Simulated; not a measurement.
# Mg2Ti2As6, PBE: a self-consistent calculation at fixed positions

Program: an electronic-structure code (development build), plane waves with its own PAW datasets. The cell is a known structure type with other elements put in, at an estimated volume. It was generated, and needn't be a real material.

## Input

Lengths are in Å, energies in eV and positions fractional. Keys for the starting density, mixing and convergence are left out.

```yaml
crystal:
  lattice:
    - [3.091156, 5.354036, 0.0]
    - [-3.091156, 5.354036, 0.0]
    - [-3.091156, 1.784674, 5.666919]
  atoms:
    - { symbol: Mg, position: [0.35563, 0.28874, 0.06689] }
    - { symbol: Mg, position: [0.64437, 0.71126, 0.93311] }
    - { symbol: Ti, position: [0.14496, 0.71008, 0.43488] }
    - { symbol: Ti, position: [0.85504, 0.28992, 0.56512] }
    - { symbol: As, position: [0.56231, 0.21308, 0.73923] }
    - { symbol: As, position: [0.22461, 0.82308, 0.73923] }
    - { symbol: As, position: [0.95231, 0.48538, 0.73923] }
    - { symbol: As, position: [0.43769, 0.78692, 0.26077] }
    - { symbol: As, position: [0.77539, 0.17692, 0.26077] }
    - { symbol: As, position: [0.04769, 0.51462, 0.26077] }
kpoints:
  mp_grid: { grid: [4, 4, 3], shift: [0.0, 0.5, 0.5] }
magnetization:
  spin_polarized: false
scf:
  occupations: { method: fermi_dirac, width: 0.0766 }
  lower_state_search: "off"
hamiltonian:
  pseudopotentials: { kind: paw }
  xc: pbe
basis:
  ecutwfc: 420
```

## Result

- Free energy: -37982.5301 eV per cell, -3798.2530 eV per atom (its zero depends on the PAW datasets)
- Energy extrapolated to zero smearing: -37982.4530 eV per cell
- Valence electrons: 134
- k-points at the start of the run: 24
- Spin: not polarised

Electrons near each atom are the smooth valence density's integral over a sphere (radii in Å: Mg 1.40, Ti 1.40, As 1.40). The spheres may overlap, only waves up to 11 Å⁻¹ are summed, and the values aren't ionic charges.

| Atom | Electrons |
|---|---|
| Mg 1 | 9.32 |
| Mg 2 | 9.32 |
| Ti 3 | 11.58 |
| Ti 4 | 11.58 |
| As 5 | 14.23 |
| As 6 | 14.24 |
| As 7 | 14.24 |
| As 8 | 14.23 |
| As 9 | 14.24 |
| As 10 | 14.24 |

Long-wave Fourier components of the smooth valence density, as its integral over the cell times exp(-iG·r), in electrons:

| h k l | d, Å | Re | Im |
|---|---|---|---|
| 0 0 1 | 5.667 | -8.02 | 0.00 |
| 0 1 1 | 5.107 | 6.43 | 0.00 |
| 1 1 0 | 5.107 | 6.43 | 0.00 |
| 1 0 0 | 5.107 | 6.44 | 0.00 |
| 0 1 0 | 4.530 | -16.6 | 0.00 |
| 1 1 1 | 4.530 | -16.5 | 0.00 |
| 1 0 -1 | 4.530 | -16.6 | 0.00 |
| 0 1 2 | 3.329 | -20.7 | 0.00 |
| 1 1 -1 | 3.329 | -20.7 | 0.00 |
| 1 0 1 | 3.329 | -20.6 | 0.00 |
| 1 2 1 | 3.091 | -0.09 | 0.00 |
| 1 -1 -1 | 3.091 | -0.08 | 0.00 |
| 2 1 0 | 3.091 | -0.09 | 0.00 |
| 0 1 -1 | 2.870 | -2.72 | 0.00 |

This state isn't known to be the ground state.
